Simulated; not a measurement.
# Cs2YCl6Sr, r2SCAN: a self-consistent calculation at fixed positions

Program: an electronic-structure code (development build), plane waves with its own PAW datasets. The cell is a known structure type with other elements put in, at an estimated volume. It was generated, and needn't be a real material.

## Input

Lengths are in Å, energies in eV and positions fractional. Keys for the starting density, mixing and convergence are left out.

```yaml
crystal:
  lattice:
    - [0.0, 5.488852, 5.488852]
    - [5.488852, 0.0, 5.488852]
    - [5.488852, 5.488852, 0.0]
  atoms:
    - { symbol: Cs, position: [0.25, 0.25, 0.25] }
    - { symbol: Cs, position: [0.75, 0.75, 0.75] }
    - { symbol: "Y", position: [0.0, 0.0, 0.0] }
    - { symbol: Cl, position: [0.7561, 0.2439, 0.2439] }
    - { symbol: Cl, position: [0.2439, 0.7561, 0.2439] }
    - { symbol: Cl, position: [0.2439, 0.7561, 0.7561] }
    - { symbol: Cl, position: [0.7561, 0.2439, 0.7561] }
    - { symbol: Cl, position: [0.2439, 0.2439, 0.7561] }
    - { symbol: Cl, position: [0.7561, 0.7561, 0.2439] }
    - { symbol: Sr, position: [0.5, 0.5, 0.5] }
kpoints:
  mp_grid: { grid: [3, 3, 3], shift: [0.0, 0.0, 0.0] }
magnetization:
  spin_polarized: false
scf:
  occupations: { method: fermi_dirac }
  lower_state_search: "off"
hamiltonian:
  pseudopotentials: { kind: paw }
  xc: r2scan
basis:
  ecutwfc: 500
```

## Result

- Free energy: -25312.0055 eV per cell, -2531.2006 eV per atom (its zero depends on the PAW datasets)
- Energy extrapolated to zero smearing: -25311.9300 eV per cell
- Valence electrons: 81
- k-points at the start of the run: 4
- Spin: not polarised

Electrons near each atom are the smooth valence density's integral over a sphere (radii in Å: Cs 1.40, Y 1.40, Cl 1.28, Sr 1.40). The spheres may overlap, only waves up to 11 Å⁻¹ are summed, and the values aren't ionic charges.

| Atom | Electrons |
|---|---|
| Cs 1 | 6.67 |
| Cs 2 | 6.67 |
| Y 3 | 8.90 |
| Cl 4 | 6.27 |
| Cl 5 | 6.27 |
| Cl 6 | 6.27 |
| Cl 7 | 6.27 |
| Cl 8 | 6.27 |
| Cl 9 | 6.27 |
| Sr 10 | 8.08 |

Long-wave Fourier components of the smooth valence density, as its integral over the cell times exp(-iG·r), in electrons:

| h k l | d, Å | Re | Im |
|---|---|---|---|
| 0 0 1 | 6.338 | 2.31 | 0.00 |
| 0 1 0 | 6.338 | 2.31 | 0.00 |
| 1 0 0 | 6.338 | 2.31 | 0.00 |
| 1 1 1 | 6.338 | 2.31 | 0.00 |
| 0 1 1 | 5.489 | 15.1 | 0.00 |
| 1 0 1 | 5.489 | 15.1 | 0.00 |
| 1 1 0 | 5.489 | 15.1 | 0.00 |
| 1 2 1 | 3.881 | 12.2 | 0.00 |
| 2 1 1 | 3.881 | 12.2 | 0.00 |
| 0 1 -1 | 3.881 | 12.2 | 0.00 |
| 1 0 -1 | 3.881 | 12.2 | 0.00 |
| 1 1 2 | 3.881 | 12.2 | 0.00 |
| 1 -1 0 | 3.881 | 12.2 | 0.00 |
| 0 1 2 | 3.310 | 0.34 | 0.00 |

This state isn't known to be the ground state.
